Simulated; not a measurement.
# LaIn2Bi2, r2SCAN: a self-consistent calculation at fixed positions

Program: an electronic-structure code (development build), plane waves with its own PAW datasets. The cell is a known structure type with other elements put in, at an estimated volume. It was generated, and needn't be a real material.

## Input

Lengths are in Å, energies in eV and positions fractional. Keys for the starting density, mixing and convergence are left out.

```yaml
crystal:
  lattice:
    - [5.078343, 0.0, 0.0]
    - [-2.539172, 4.397977, 0.0]
    - [0.0, 0.0, 8.225806]
  atoms:
    - { symbol: La, position: [0.0, 0.0, 0.0] }
    - { symbol: In, position: [0.3333, 0.6667, 0.6301] }
    - { symbol: In, position: [0.6667, 0.3333, 0.3699] }
    - { symbol: Bi, position: [0.3333, 0.6667, 0.2413] }
    - { symbol: Bi, position: [0.6667, 0.3333, 0.7587] }
kpoints:
  mp_grid: { grid: [4, 4, 3], shift: [0.0, 0.0, 0.0] }
magnetization:
  spin_polarized: false
scf:
  occupations: { method: fermi_dirac }
  lower_state_search: "off"
hamiltonian:
  pseudopotentials: { kind: paw }
  xc: r2scan
basis:
  ecutwfc: 500
```

## Result

- Free energy: -42311.9138 eV per cell, -8462.3828 eV per atom (its zero depends on the PAW datasets)
- Energy extrapolated to zero smearing: -42311.8531 eV per cell
- Valence electrons: 67
- k-points at the start of the run: 17
- Spin: not polarised

Electrons near each atom are the smooth valence density's integral over a sphere (radii in Å: La 1.40, In 1.40, Bi 1.40). The spheres may overlap, only waves up to 11 Å⁻¹ are summed, and the values aren't ionic charges.

| Atom | Electrons |
|---|---|
| La 1 | 8.07 |
| In 2 | 11.37 |
| In 3 | 11.37 |
| Bi 4 | 12.92 |
| Bi 5 | 12.92 |

Long-wave Fourier components of the smooth valence density, as its integral over the cell times exp(-iG·r), in electrons:

| h k l | d, Å | Re | Im |
|---|---|---|---|
| 0 0 1 | 8.226 | -5.52 | 0.00 |
| 0 1 0 | 4.398 | -14.3 | 0.00 |
| 1 0 0 | 4.398 | -14.3 | 0.00 |
| 1 -1 0 | 4.398 | -14.3 | 0.00 |
| 0 0 2 | 4.113 | -15.9 | 0.00 |
| 0 1 1 | 3.878 | 17.1 | 0.00 |
| 0 1 -1 | 3.878 | 5.46 | 0.00 |
| 1 0 1 | 3.878 | 5.46 | 0.00 |
| 1 0 -1 | 3.878 | 17.1 | 0.00 |
| 1 -1 1 | 3.878 | 17.1 | 0.00 |
| 1 -1 -1 | 3.878 | 5.47 | 0.00 |
| 0 1 2 | 3.004 | 26.9 | 0.00 |
| 0 1 -2 | 3.004 | -2.30 | 0.00 |
| 1 0 2 | 3.004 | -2.30 | 0.00 |

This state isn't known to be the ground state.
